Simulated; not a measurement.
# Sr2Te2Bi2Se4, PBE: a self-consistent calculation at fixed positions

Program: an electronic-structure code (development build), plane waves with its own PAW datasets. The cell is a known structure type with other elements put in, at an estimated volume. It was generated, and needn't be a real material.

## Input

Lengths are in Å, energies in eV and positions fractional. Keys for the starting density, mixing and convergence are left out.

```yaml
crystal:
  lattice:
    - [4.466931, 0.0, 0.0]
    - [0.0, 4.466931, 0.0]
    - [0.0, 0.0, 15.127772]
  atoms:
    - { symbol: Sr, position: [0.25, 0.25, 0.1025] }
    - { symbol: Sr, position: [0.75, 0.75, 0.8975] }
    - { symbol: Te, position: [0.75, 0.25, 0.0] }
    - { symbol: Te, position: [0.25, 0.75, 0.0] }
    - { symbol: Bi, position: [0.25, 0.25, 0.6286] }
    - { symbol: Bi, position: [0.75, 0.75, 0.3714] }
    - { symbol: Se, position: [0.25, 0.25, 0.379] }
    - { symbol: Se, position: [0.75, 0.75, 0.621] }
    - { symbol: Se, position: [0.25, 0.25, 0.811] }
    - { symbol: Se, position: [0.75, 0.75, 0.189] }
kpoints:
  mp_grid: { grid: [4, 4, 2], shift: [0.0, 0.0, 0.0] }
magnetization:
  spin_polarized: false
scf:
  occupations: { method: fermi_dirac }
  lower_state_search: "off"
hamiltonian:
  pseudopotentials: { kind: paw }
  xc: pbe
basis:
  ecutwfc: 420
```

## Result

- Free energy: -67718.7493 eV per cell, -6771.8749 eV per atom (its zero depends on the PAW datasets)
- Energy extrapolated to zero smearing: -67718.6687 eV per cell
- Valence electrons: 146
- k-points at the start of the run: 12
- Spin: not polarised

Electrons near each atom are the smooth valence density's integral over a sphere (radii in Å: Sr 1.40, Te 1.40, Bi 1.40, Se 1.40). The spheres may overlap, only waves up to 11 Å⁻¹ are summed, and the values aren't ionic charges.

| Atom | Electrons |
|---|---|
| Sr 1 | 8.42 |
| Sr 2 | 8.42 |
| Te 3 | 14.49 |
| Te 4 | 14.49 |
| Bi 5 | 12.56 |
| Bi 6 | 12.56 |
| Se 7 | 14.81 |
| Se 8 | 14.81 |
| Se 9 | 14.93 |
| Se 10 | 14.93 |

Long-wave Fourier components of the smooth valence density, as its integral over the cell times exp(-iG·r), in electrons:

| h k l | d, Å | Re | Im |
|---|---|---|---|
| 0 0 1 | 15.128 | 15.5 | 0.00 |
| 0 0 2 | 7.564 | 12.5 | 0.00 |
| 0 0 3 | 5.043 | 30.7 | 0.00 |
| 0 1 1 | 4.284 | 13.6 | 0.00 |
| 0 1 -1 | 4.284 | -13.6 | 0.00 |
| 1 0 1 | 4.284 | 13.6 | 0.00 |
| 1 0 -1 | 4.284 | -13.6 | 0.00 |
| 0 1 2 | 3.846 | 11.4 | 0.00 |
| 0 1 -2 | 3.846 | -11.4 | 0.00 |
| 1 0 2 | 3.846 | 11.4 | 0.00 |
| 1 0 -2 | 3.846 | -11.4 | 0.00 |
| 0 0 4 | 3.782 | -30.1 | 0.00 |
| 0 1 3 | 3.344 | -25.6 | 0.00 |
| 0 1 -3 | 3.344 | 25.6 | 0.00 |

This state isn't known to be the ground state.
